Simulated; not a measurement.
# Ce12Ru4, r2SCAN: a self-consistent calculation at fixed positions

Program: an electronic-structure code (development build), plane waves with its own PAW datasets. The cell is strained, with displaced atoms. It was generated, and needn't be a real material.

## Input

Lengths are in Å, energies in eV and positions fractional. Keys for the starting density, mixing and convergence are left out.

```yaml
crystal:
  lattice:
    - [7.2363538, 0.0198393, -0.02087159]
    - [0.02701947, 9.79877563, 0.02459208]
    - [-0.01849968, 0.01600492, 6.38808816]
  atoms:
    - { symbol: Ce, position: [0.18222622, 0.06566398, 0.6616149] }
    - { symbol: Ce, position: [0.33372766, 0.9264607, 0.16529759] }
    - { symbol: Ce, position: [0.67133644, 0.43465649, 0.83338324] }
    - { symbol: Ce, position: [0.82880197, 0.56889838, 0.332669] }
    - { symbol: Ce, position: [0.8309475, 0.93626534, 0.33116213] }
    - { symbol: Ce, position: [0.66445412, 0.05751585, 0.82858157] }
    - { symbol: Ce, position: [0.32107386, 0.56826093, 0.15892445] }
    - { symbol: Ce, position: [0.18461124, 0.43388213, 0.67590905] }
    - { symbol: Ce, position: [0.0428741, 0.25140897, 0.15498563] }
    - { symbol: Ce, position: [0.44571699, 0.75377328, 0.64949556] }
    - { symbol: Ce, position: [0.55051467, 0.24470981, 0.34586605] }
    - { symbol: Ce, position: [0.95804089, 0.74664262, 0.85156769] }
    - { symbol: Ru, position: [0.36725001, 0.25431076, 0.97602854] }
    - { symbol: Ru, position: [0.1265761, 0.7471423, 0.45687316] }
    - { symbol: Ru, position: [0.86725787, 0.24894662, 0.53472269] }
    - { symbol: Ru, position: [0.62693247, 0.75129829, 0.03058047] }
kpoints:
  mp_grid: { grid: [3, 2, 3], shift: [0.5, 0.0, 0.5] }
magnetization:
  spin_polarized: false
scf:
  occupations: { method: fermi_dirac }
  lower_state_search: standard
hamiltonian:
  pseudopotentials: { kind: paw }
  xc: r2scan
basis:
  ecutwfc: 500
```

## Result

- Free energy: -102641.6690 eV per cell, -6415.1043 eV per atom (its zero depends on the PAW datasets)
- Energy extrapolated to zero smearing: -102640.7468 eV per cell
- Valence electrons: 208
- k-points at the start of the run: 10
- Spin: not polarised

Electrons near each atom are the smooth valence density's integral over a sphere (radii in Å: Ce 1.40, Ru 1.40). The spheres may overlap, only waves up to 11 Å⁻¹ are summed, and the values aren't ionic charges.

| Atom | Electrons |
|---|---|
| Ce 1 | 9.35 |
| Ce 2 | 9.39 |
| Ce 3 | 9.35 |
| Ce 4 | 9.36 |
| Ce 5 | 9.36 |
| Ce 6 | 9.35 |
| Ce 7 | 9.37 |
| Ce 8 | 9.36 |
| Ce 9 | 9.47 |
| Ce 10 | 9.49 |
| Ce 11 | 9.51 |
| Ce 12 | 9.45 |
| Ru 13 | 15.33 |
| Ru 14 | 15.34 |
| Ru 15 | 15.30 |
| Ru 16 | 15.31 |

Long-wave Fourier components of the smooth valence density, as its integral over the cell times exp(-iG·r), in electrons:

| h k l | d, Å | Re | Im |
|---|---|---|---|
| 0 1 0 | 9.799 | 0.04 | 1.25 |
| 1 0 0 | 7.236 | -1.07 | -1.29 |
| 0 0 1 | 6.388 | 1.06 | -1.26 |
| 1 1 0 | 5.836 | -0.52 | 1.45 |
| 1 -1 0 | 5.806 | -2.16 | 0.73 |
| 0 1 1 | 5.364 | 5.51 | 0.42 |
| 0 1 -1 | 5.339 | -8.74 | 1.28 |
| 0 2 0 | 4.899 | -41.6 | 0.52 |
| 1 0 -1 | 4.803 | -32.4 | 0.61 |
| 1 0 1 | 4.775 | -32.0 | -2.76 |
| 1 -1 -1 | 4.313 | 30.8 | 0.73 |
| 1 1 -1 | 4.312 | -31.1 | 0.79 |
| 1 1 1 | 4.305 | -29.6 | -0.39 |
| 1 -1 1 | 4.280 | 29.3 | 1.99 |

This state isn't known to be the ground state.
